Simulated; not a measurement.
# K2Sn2Sb2, r2SCAN: a self-consistent calculation at fixed positions

Program: an electronic-structure code (development build), plane waves with its own PAW datasets. The cell is strained, with displaced atoms. It was generated, and needn't be a real material.

## Input

Lengths are in Å, energies in eV and positions fractional. Keys for the starting density, mixing and convergence are left out.

```yaml
crystal:
  lattice:
    - [2.228599, 3.74541, 0.021876]
    - [-2.230969, 3.746778, -0.103261]
    - [0.378029, -0.141945, 12.813711]
  atoms:
    - { symbol: K, position: [0.321596, 0.369563, 0.711335] }
    - { symbol: K, position: [0.691368, 0.648106, 0.215156] }
    - { symbol: Sn, position: [0.964238, 0.03695, 0.007279] }
    - { symbol: Sn, position: [0.978264, 0.975336, 0.507617] }
    - { symbol: Sb, position: [0.343039, 0.336503, 0.393107] }
    - { symbol: Sb, position: [0.584574, 0.66764, 0.884613] }
kpoints:
  mp_grid: { grid: [5, 5, 2], shift: [0.5, 0.5, 0.0] }
magnetization:
  spin_polarized: false
scf:
  occupations: { method: gaussian, width: 0.0716 }
  lower_state_search: "off"
hamiltonian:
  pseudopotentials: { kind: paw }
  xc: r2scan
basis:
  ecutwfc: 500
```

## Result

- Free energy: -28162.5102 eV per cell, -4693.7517 eV per atom (its zero depends on the PAW datasets)
- Energy extrapolated to zero smearing: -28162.5102 eV per cell
- Valence electrons: 76
- k-points at the start of the run: 26
- Spin: not polarised

Electrons near each atom are the smooth valence density's integral over a sphere (radii in Å: K 1.40, Sn 1.40, Sb 1.40). The spheres may overlap, only waves up to 11 Å⁻¹ are summed, and the values aren't ionic charges.

| Atom | Electrons |
|---|---|
| K 1 | 7.87 |
| K 2 | 7.84 |
| Sn 3 | 12.16 |
| Sn 4 | 12.20 |
| Sb 5 | 13.16 |
| Sb 6 | 13.15 |

Long-wave Fourier components of the smooth valence density, as the integral over the cell of the density times exp(-iG·r), in electrons:

| h k l | d, Å | Re | Im |
|---|---|---|---|
| 0 0 1 | 12.796 | -0.69 | 0.58 |
| 0 0 2 | 6.398 | 15.2 | 16.8 |
| 0 0 3 | 4.265 | -1.17 | -0.52 |
| 1 0 0 | 3.829 | -0.61 | 0.28 |
| 0 1 0 | 3.828 | 0.73 | -0.25 |
| 1 1 0 | 3.745 | 8.93 | 2.21 |
| 0 1 -1 | 3.730 | 3.39 | 12.8 |
| 1 0 1 | 3.707 | -0.58 | 11.4 |
| 1 0 -1 | 3.630 | -3.85 | 16.7 |
| 1 1 -1 | 3.616 | 1.20 | -23.7 |
| 0 1 1 | 3.608 | -2.50 | 11.5 |
| 1 1 1 | 3.574 | 5.84 | -16.3 |
| 0 1 -2 | 3.376 | 22.5 | 6.33 |
| 1 0 2 | 3.342 | 22.3 | -11.6 |

This state isn't known to be the ground state.
